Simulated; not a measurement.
# HgTiI2O2Cl2, PBE: a self-consistent calculation at fixed positions

Program: an electronic-structure code (development build), plane waves with its own PAW datasets. The cell is a stack of two films. It was generated, and needn't be a real material.

## Input

Lengths are in Å, energies in eV and positions fractional. Keys for the starting density, mixing and convergence are left out.

```yaml
crystal:
  lattice:
    - [3.557729, 0.043002, -0.034723]
    - [0.04598, 3.804261, 0.02074]
    - [-0.114759, 0.064105, 11.696277]
  atoms:
    - { symbol: Hg, position: [0.271833, 0.406782, 0.17649] }
    - { symbol: Ti, position: [0.776683, 0.948183, 0.056873] }
    - { symbol: I, position: [0.015245, 0.123855, 0.725085] }
    - { symbol: I, position: [0.513646, 0.582932, 0.540936] }
    - { symbol: O, position: [0.991304, 0.613123, 0.610374] }
    - { symbol: O, position: [0.491613, 0.124209, 0.656588] }
    - { symbol: Cl, position: [0.009526, 0.608225, 0.874205] }
    - { symbol: Cl, position: [0.501917, 0.090365, 0.367886] }
kpoints:
  mp_grid: { grid: [5, 5, 2], shift: [0.5, 0.5, 0.0] }
magnetization:
  spin_polarized: false
scf:
  occupations: { method: fermi_dirac, width: 0.0193 }
hamiltonian:
  pseudopotentials: { kind: paw }
  xc: pbe
basis:
  ecutwfc: 420
```

## Result

- Free energy: -34620.4554 eV per cell, -4327.5569 eV per atom (its zero depends on the PAW datasets)
- Energy extrapolated to zero smearing: -34620.4511 eV per cell
- Valence electrons: 92
- k-points at the start of the run: 26
- Spin: not polarised

Electrons near each atom are the smooth valence density's integral over a sphere (radii in Å: Hg 1.40, Ti 1.40, I 1.40, O 0.95, Cl 1.28). The spheres may overlap, only waves up to 11 Å⁻¹ are summed, and the values aren't ionic charges.

| Atom | Electrons |
|---|---|
| Hg 1 | 18.59 |
| Ti 2 | 10.49 |
| I 3 | 15.60 |
| I 4 | 15.51 |
| O 5 | 5.84 |
| O 6 | 5.85 |
| Cl 7 | 6.30 |
| Cl 8 | 6.22 |

Long-wave Fourier components of the smooth valence density, as its integral over the cell times exp(-iG·r), in electrons:

| h k l | d, Å | Re | Im |
|---|---|---|---|
| 0 0 1 | 11.694 | -6.48 | 7.29 |
| 0 0 2 | 5.847 | -5.72 | -31.0 |
| 0 0 3 | 3.898 | -6.04 | -1.65 |
| 0 1 0 | 3.803 | -5.94 | -7.65 |
| 0 1 1 | 3.629 | 3.74 | 6.50 |
| 0 1 -1 | 3.605 | 8.77 | -11.2 |
| 1 0 0 | 3.556 | -0.55 | -6.36 |
| 1 0 -1 | 3.421 | 22.5 | -14.3 |
| 1 0 1 | 3.384 | 5.65 | 14.4 |
| 0 1 2 | 3.205 | -9.50 | 26.6 |
| 0 1 -2 | 3.172 | -0.96 | 12.7 |
| 1 0 -2 | 3.066 | -8.78 | 12.6 |
| 1 0 2 | 3.012 | -18.5 | 16.8 |
| 0 0 4 | 2.924 | -3.46 | 2.79 |

This state isn't known to be the ground state.
